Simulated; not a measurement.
# Rb6Cl12Sc2, r2SCAN: a self-consistent calculation at fixed positions

Program: an electronic-structure code (development build), plane waves with its own PAW datasets. The cell is strained, with displaced atoms. It was generated, and needn't be a real material.

## Input

Lengths are in Å, energies in eV and positions fractional. Keys for the starting density, mixing and convergence are left out.

```yaml
crystal:
  lattice:
    - [-5.158737, 0.101257, 5.21595]
    - [5.321776, -0.11689, 5.378989]
    - [-0.218148, 10.392836, -0.015633]
  atoms:
    - { symbol: Rb, position: [0.006402, 0.510764, 0.249553] }
    - { symbol: Rb, position: [0.495336, 0.998137, 0.754368] }
    - { symbol: Rb, position: [0.99251, 0.501877, 0.750582] }
    - { symbol: Rb, position: [0.497457, 0.005493, 0.251184] }
    - { symbol: Rb, position: [0.993971, 0.990647, 0.516438] }
    - { symbol: Rb, position: [0.50216, 0.493755, 0.004784] }
    - { symbol: Cl, position: [0.236064, 0.764142, 0.995484] }
    - { symbol: Cl, position: [0.738339, 0.264336, 0.498429] }
    - { symbol: Cl, position: [0.001122, 0.002045, 0.769828] }
    - { symbol: Cl, position: [0.504452, 0.490719, 0.26972] }
    - { symbol: Cl, position: [0.295708, 0.738042, 0.499543] }
    - { symbol: Cl, position: [0.76265, 0.234407, 0.003359] }
    - { symbol: Cl, position: [0.000496, 0.003438, 0.228396] }
    - { symbol: Cl, position: [0.509625, 0.503086, 0.730841] }
    - { symbol: Cl, position: [0.272266, 0.264351, 0.49631] }
    - { symbol: Cl, position: [0.771308, 0.76766, 0.0045] }
    - { symbol: Cl, position: [0.220278, 0.220913, 0.98808] }
    - { symbol: Cl, position: [0.737973, 0.73743, 0.498775] }
    - { symbol: Sc, position: [0.000193, 0.995733, 0.997613] }
    - { symbol: Sc, position: [0.494097, 0.500157, 0.50166] }
kpoints:
  mp_grid: { grid: [3, 3, 2], shift: [0.0, 0.5, 0.5] }
magnetization:
  spin_polarized: false
scf:
  occupations: { method: fermi_dirac }
  lower_state_search: "off"
hamiltonian:
  pseudopotentials: { kind: paw }
  xc: r2scan
basis:
  ecutwfc: 500
```

## Result

- Free energy: -36996.1922 eV per cell, -1849.8096 eV per atom (its zero depends on the PAW datasets)
- Energy extrapolated to zero smearing: -36996.1922 eV per cell
- Valence electrons: 160
- k-points at the start of the run: 9
- Spin: not polarised

Electrons near each atom are the smooth valence density's integral over a sphere (radii in Å: Rb 1.40, Cl 1.28, Sc 1.40). The spheres may overlap, only waves up to 11 Å⁻¹ are summed, and the values aren't ionic charges.

| Atom | Electrons |
|---|---|
| Rb 1 | 7.43 |
| Rb 2 | 7.43 |
| Rb 3 | 7.43 |
| Rb 4 | 7.43 |
| Rb 5 | 7.64 |
| Rb 6 | 7.63 |
| Cl 7 | 6.29 |
| Cl 8 | 6.28 |
| Cl 9 | 6.34 |
| Cl 10 | 6.31 |
| Cl 11 | 6.32 |
| Cl 12 | 6.30 |
| Cl 13 | 6.29 |
| Cl 14 | 6.30 |
| Cl 15 | 6.28 |
| Cl 16 | 6.30 |
| Cl 17 | 6.31 |
| Cl 18 | 6.29 |
| Sc 19 | 9.78 |
| Sc 20 | 9.75 |

Long-wave Fourier components of the smooth valence density, as its integral over the cell times exp(-iG·r), in electrons:

| h k l | d, Å | Re | Im |
|---|---|---|---|
| 0 0 1 | 10.386 | 0.34 | 0.91 |
| 0 1 0 | 7.563 | 0.96 | 0.43 |
| 1 0 0 | 7.334 | -0.54 | 0.66 |
| 0 1 -1 | 6.208 | 12.4 | -1.42 |
| 1 0 1 | 6.071 | 13.4 | 0.90 |
| 0 1 1 | 6.024 | 11.6 | 0.68 |
| 1 0 -1 | 5.914 | 13.0 | -1.26 |
| 1 1 0 | 5.296 | 27.8 | -0.31 |
| 1 -1 0 | 5.235 | 27.7 | -1.33 |
| 0 0 2 | 5.193 | 27.5 | -0.18 |
| 1 -1 1 | 4.755 | -0.49 | -0.70 |
| 1 1 -1 | 4.722 | -1.50 | -0.79 |
| 1 1 1 | 4.714 | 2.45 | 0.27 |
| 1 -1 -1 | 4.598 | -0.20 | -2.27 |

This state isn't known to be the ground state.
